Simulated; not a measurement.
# TiRb2Cl6, PBE: a self-consistent calculation at fixed positions

Program: an electronic-structure code (development build), plane waves with its own PAW datasets. The cell is strained, with displaced atoms. It was generated, and needn't be a real material.

## Input

Lengths are in Å, energies in eV and positions fractional. Keys for the starting density, mixing and convergence are left out.

```yaml
crystal:
  lattice:
    - [-0.115928, 5.016349, 4.841511]
    - [5.027033, -0.085373, 4.810956]
    - [5.070343, 5.029104, -0.128683]
  atoms:
    - { symbol: Ti, position: [0.012579, 0.006073, 0.974823] }
    - { symbol: Rb, position: [0.217938, 0.264783, 0.294518] }
    - { symbol: Rb, position: [0.714602, 0.746573, 0.764389] }
    - { symbol: Cl, position: [0.76226, 0.238415, 0.223311] }
    - { symbol: Cl, position: [0.265638, 0.735087, 0.246925] }
    - { symbol: Cl, position: [0.221164, 0.763534, 0.756519] }
    - { symbol: Cl, position: [0.784713, 0.222537, 0.745213] }
    - { symbol: Cl, position: [0.214423, 0.259497, 0.782283] }
    - { symbol: Cl, position: [0.784507, 0.810716, 0.219438] }
kpoints:
  mp_grid: { grid: [3, 3, 3], shift: [0.0, 0.0, 0.0] }
magnetization:
  spin_polarized: true
  magnetic_field: 121.2
scf:
  occupations: { method: fermi_dirac }
hamiltonian:
  pseudopotentials: { kind: paw }
  xc: pbe
basis:
  ecutwfc: 420
```

## Result

- Free energy: -15526.8932 eV per cell, -1725.2104 eV per atom (its zero depends on the PAW datasets)
- Energy extrapolated to zero smearing: -15526.8932 eV per cell
- Valence electrons: 72
- k-points at the start of the run: 14
- Spin: collinear, with every site's spin moment under 0.01 μB

Electrons near each atom are the smooth valence density's integral over a sphere (radii in Å: Ti 1.40, Rb 1.40, Cl 1.28). The spheres may overlap, only waves up to 11 Å⁻¹ are summed, and the values aren't ionic charges.

| Atom | Electrons |
|---|---|
| Ti 1 | 11.27 |
| Rb 2 | 7.45 |
| Rb 3 | 7.44 |
| Cl 4 | 6.22 |
| Cl 5 | 6.19 |
| Cl 6 | 6.23 |
| Cl 7 | 6.25 |
| Cl 8 | 6.26 |
| Cl 9 | 6.33 |

Long-wave Fourier components of the smooth valence density, as its integral over the cell times exp(-iG·r), in electrons:

| h k l | d, Å | Re | Im |
|---|---|---|---|
| 0 0 1 | 5.868 | 12.1 | 1.78 |
| 1 0 0 | 5.844 | 14.7 | -0.90 |
| 0 1 0 | 5.797 | 12.4 | -0.72 |
| 1 1 1 | 5.667 | 15.0 | -0.15 |
| 0 1 1 | 5.104 | 7.79 | 2.66 |
| 1 0 1 | 5.064 | 7.65 | 3.19 |
| 1 1 0 | 4.888 | 8.92 | -0.97 |
| 1 -1 0 | 3.622 | 9.52 | 6.16 |
| 1 0 -1 | 3.588 | 9.33 | 0.48 |
| 1 1 2 | 3.569 | 8.69 | -3.88 |
| 0 1 -1 | 3.553 | 9.93 | 0.09 |
| 2 1 1 | 3.482 | 9.88 | 6.06 |
| 1 2 1 | 3.475 | 10.4 | 3.25 |
| 1 -1 -1 | 3.098 | 6.31 | -1.80 |

This state isn't known to be the ground state.
